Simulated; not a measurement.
# Cl10Pa2, r2SCAN: a self-consistent calculation at fixed positions

Program: an electronic-structure code (development build), plane waves with its own PAW datasets. The cell is strained, with displaced atoms. It was generated, and needn't be a real material.

## Input

Lengths are in Å, energies in eV and positions fractional. Keys for the starting density, mixing and convergence are left out.

```yaml
crystal:
  lattice:
    - [3.92427, 5.6149, 0.122547]
    - [4.007955, -5.673664, -0.038873]
    - [2.124911, -0.130996, -8.058472]
  atoms:
    - { symbol: Cl, position: [0.290602, 0.712685, 0.745633] }
    - { symbol: Cl, position: [0.707745, 0.287366, 0.25104] }
    - { symbol: Cl, position: [0.368461, 0.248779, 0.666648] }
    - { symbol: Cl, position: [0.743049, 0.619362, 0.831384] }
    - { symbol: Cl, position: [0.615494, 0.750175, 0.334449] }
    - { symbol: Cl, position: [0.25333, 0.379643, 0.17104] }
    - { symbol: Cl, position: [0.120929, 0.860641, 0.433997] }
    - { symbol: Cl, position: [0.134577, 0.878936, 0.063616] }
    - { symbol: Cl, position: [0.883224, 0.125597, 0.563004] }
    - { symbol: Cl, position: [0.867959, 0.135005, 0.935833] }
    - { symbol: Pa, position: [0.073948, 0.925702, 0.757022] }
    - { symbol: Pa, position: [0.933508, 0.078932, 0.24754] }
kpoints:
  mp_grid: { grid: [3, 3, 3], shift: [0.5, 0.0, 0.0] }
magnetization:
  spin_polarized: false
scf:
  occupations: { method: fermi_dirac }
  lower_state_search: "off"
hamiltonian:
  pseudopotentials: { kind: paw }
  xc: r2scan
basis:
  ecutwfc: 500
```

## Result

- Free energy: -38175.3546 eV per cell, -3181.2795 eV per atom (its zero depends on the PAW datasets)
- Energy extrapolated to zero smearing: -38175.3546 eV per cell
- Valence electrons: 96
- k-points at the start of the run: 14
- Spin: not polarised

Electrons near each atom are the smooth valence density's integral over a sphere (radii in Å: Cl 1.28, Pa 1.40). The spheres may overlap, only waves up to 11 Å⁻¹ are summed, and the values aren't ionic charges.

| Atom | Electrons |
|---|---|
| Cl 1 | 6.29 |
| Cl 2 | 6.27 |
| Cl 3 | 6.30 |
| Cl 4 | 6.26 |
| Cl 5 | 6.24 |
| Cl 6 | 6.29 |
| Cl 7 | 6.26 |
| Cl 8 | 6.29 |
| Cl 9 | 6.29 |
| Cl 10 | 6.27 |
| Pa 11 | 9.78 |
| Pa 12 | 9.75 |

Long-wave Fourier components of the smooth valence density, as its integral over the cell times exp(-iG·r), in electrons:

| h k l | d, Å | Re | Im |
|---|---|---|---|
| 0 0 1 | 8.078 | 0.16 | -0.14 |
| 0 1 0 | 6.377 | 22.3 | -0.25 |
| 1 0 0 | 6.334 | 22.5 | -0.99 |
| 1 -1 0 | 5.642 | 16.1 | 0.27 |
| 0 1 1 | 5.642 | -13.4 | -0.52 |
| 1 0 1 | 5.504 | 13.1 | 0.40 |
| 1 -1 -1 | 4.689 | -12.9 | -0.81 |
| 1 0 -1 | 4.589 | -4.83 | 0.12 |
| 1 -1 1 | 4.564 | 12.1 | -0.21 |
| 0 1 -1 | 4.545 | 5.66 | -0.66 |
| 0 0 2 | 4.039 | -20.0 | 0.51 |
| 1 1 1 | 3.858 | 0.91 | -0.82 |
| 1 1 0 | 3.846 | 27.8 | -1.18 |
| 0 1 2 | 3.810 | -10.7 | 0.21 |

This state isn't known to be the ground state.
